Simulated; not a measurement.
# MnRb, r2SCAN: a self-consistent calculation at fixed positions

Program: an electronic-structure code (development build), plane waves with its own PAW datasets. The system is an isolated atom, molecule or cluster in a periodic box.

## Input

Lengths are in Å, energies in eV and positions fractional. Keys for the starting density, mixing and convergence are left out.

```yaml
crystal:
  lattice:
    - [10.769482, 0.0, 0.0]
    - [0.0, 14.177766, 0.0]
    - [0.0, 0.0, 13.71591]
  atoms:
    - { symbol: Mn, position: [0.738215, 0.20763, 0.579098] }
    - { symbol: Rb, position: [0.829288, 0.440771, 0.739635] }
kpoints:
  mp_grid: { grid: [1, 1, 1], shift: [0.0, 0.0, 0.0] }
magnetization:
  spin_polarized: false
scf:
  occupations: { method: fermi_dirac }
  lower_state_search: "off"
hamiltonian:
  pseudopotentials: { kind: paw }
  xc: r2scan
basis:
  ecutwfc: 500
```

## Result

- Free energy: -7173.8854 eV per cell, -3586.9427 eV per atom (its zero depends on the PAW datasets)
- Energy extrapolated to zero smearing: -7173.8226 eV per cell
- Valence electrons: 24
- k-points at the start of the run: 1
- Spin: not polarised

Electrons near each atom are the smooth valence density's integral over a sphere (radii in Å: Mn 1.40, Rb 1.40). The spheres may overlap, only waves up to 11 Å⁻¹ are summed, and the values aren't ionic charges.

| Atom | Electrons |
|---|---|
| Mn 1 | 13.78 |
| Rb 2 | 7.42 |

Long-wave Fourier components of the smooth valence density, as its integral over the cell times exp(-iG·r), in electrons:

| h k l | d, Å | Re | Im |
|---|---|---|---|
| 0 1 0 | 14.178 | -3.68 | -17.6 |
| 0 0 1 | 13.716 | -13.8 | 15.3 |
| 1 0 0 | 10.770 | 2.70 | 21.7 |
| 0 1 1 | 9.858 | 6.88 | 7.27 |
| 0 1 -1 | 9.858 | -12.5 | 18.1 |
| 1 1 0 | 8.576 | 12.8 | -2.85 |
| 1 -1 0 | 8.576 | -20.1 | -2.20 |
| 1 0 1 | 8.470 | -12.9 | -9.98 |
| 1 0 -1 | 8.470 | 14.3 | -16.2 |
| 1 1 1 | 7.271 | -6.63 | 1.99 |
| 1 1 -1 | 7.271 | -16.7 | -9.05 |
| 1 -1 1 | 7.271 | 16.0 | -14.3 |
| 1 -1 -1 | 7.271 | 9.08 | 10.3 |
| 0 2 0 | 7.089 | -6.89 | -2.04 |

This state isn't known to be the ground state.
